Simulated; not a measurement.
# P6KYCs2, PBE: a self-consistent calculation at fixed positions

Program: an electronic-structure code (development build), plane waves with its own PAW datasets. The cell is a known structure type with other elements put in, at an estimated volume. It was generated, and needn't be a real material.

## Input

Lengths are in Å, energies in eV and positions fractional. Keys for the starting density, mixing and convergence are left out.

```yaml
crystal:
  lattice:
    - [0.0, 4.971665, 4.971665]
    - [4.971665, 0.0, 4.971665]
    - [4.971665, 4.971665, 0.0]
  atoms:
    - { symbol: P, position: [0.775, 0.225, 0.225] }
    - { symbol: P, position: [0.225, 0.775, 0.225] }
    - { symbol: P, position: [0.225, 0.775, 0.775] }
    - { symbol: P, position: [0.775, 0.225, 0.775] }
    - { symbol: P, position: [0.225, 0.225, 0.775] }
    - { symbol: P, position: [0.775, 0.775, 0.225] }
    - { symbol: K, position: [0.5, 0.5, 0.5] }
    - { symbol: "Y", position: [0.0, 0.0, 0.0] }
    - { symbol: Cs, position: [0.25, 0.25, 0.25] }
    - { symbol: Cs, position: [0.75, 0.75, 0.75] }
kpoints:
  mp_grid: { grid: [3, 3, 3], shift: [0.0, 0.0, 0.0] }
magnetization:
  spin_polarized: false
scf:
  occupations: { method: fermi_dirac }
  lower_state_search: "off"
hamiltonian:
  pseudopotentials: { kind: paw }
  xc: pbe
basis:
  ecutwfc: 420
```

## Result

- Free energy: -21251.6556 eV per cell, -2125.1656 eV per atom (its zero depends on the PAW datasets)
- Energy extrapolated to zero smearing: -21251.5935 eV per cell
- Valence electrons: 68
- k-points at the start of the run: 4
- Spin: not polarised

Electrons near each atom are the smooth valence density's integral over a sphere (radii in Å: P 1.39, K 1.40, Y 1.40, Cs 1.40). The spheres may overlap, only waves up to 11 Å⁻¹ are summed, and the values aren't ionic charges.

| Atom | Electrons |
|---|---|
| P 1 | 4.39 |
| P 2 | 4.39 |
| P 3 | 4.39 |
| P 4 | 4.39 |
| P 5 | 4.39 |
| P 6 | 4.39 |
| K 7 | 8.16 |
| Y 8 | 10.65 |
| Cs 9 | 6.74 |
| Cs 10 | 6.74 |

Long-wave Fourier components of the smooth valence density, as its integral over the cell times exp(-iG·r), in electrons:

| h k l | d, Å | Re | Im |
|---|---|---|---|
| 0 0 1 | 5.741 | 5.04 | 0.00 |
| 0 1 0 | 5.741 | 5.04 | 0.00 |
| 1 0 0 | 5.741 | 5.04 | 0.00 |
| 1 1 1 | 5.741 | 5.04 | 0.00 |
| 0 1 1 | 4.972 | 10.8 | 0.00 |
| 1 0 1 | 4.972 | 10.8 | 0.00 |
| 1 1 0 | 4.972 | 10.8 | 0.00 |
| 0 1 -1 | 3.515 | 15.8 | 0.00 |
| 1 0 -1 | 3.515 | 15.8 | 0.00 |
| 1 1 2 | 3.515 | 15.8 | 0.00 |
| 1 2 1 | 3.515 | 15.8 | 0.00 |
| 1 -1 0 | 3.515 | 15.8 | 0.00 |
| 2 1 1 | 3.515 | 15.8 | 0.00 |
| 0 1 2 | 2.998 | -0.22 | 0.00 |

This state isn't known to be the ground state.
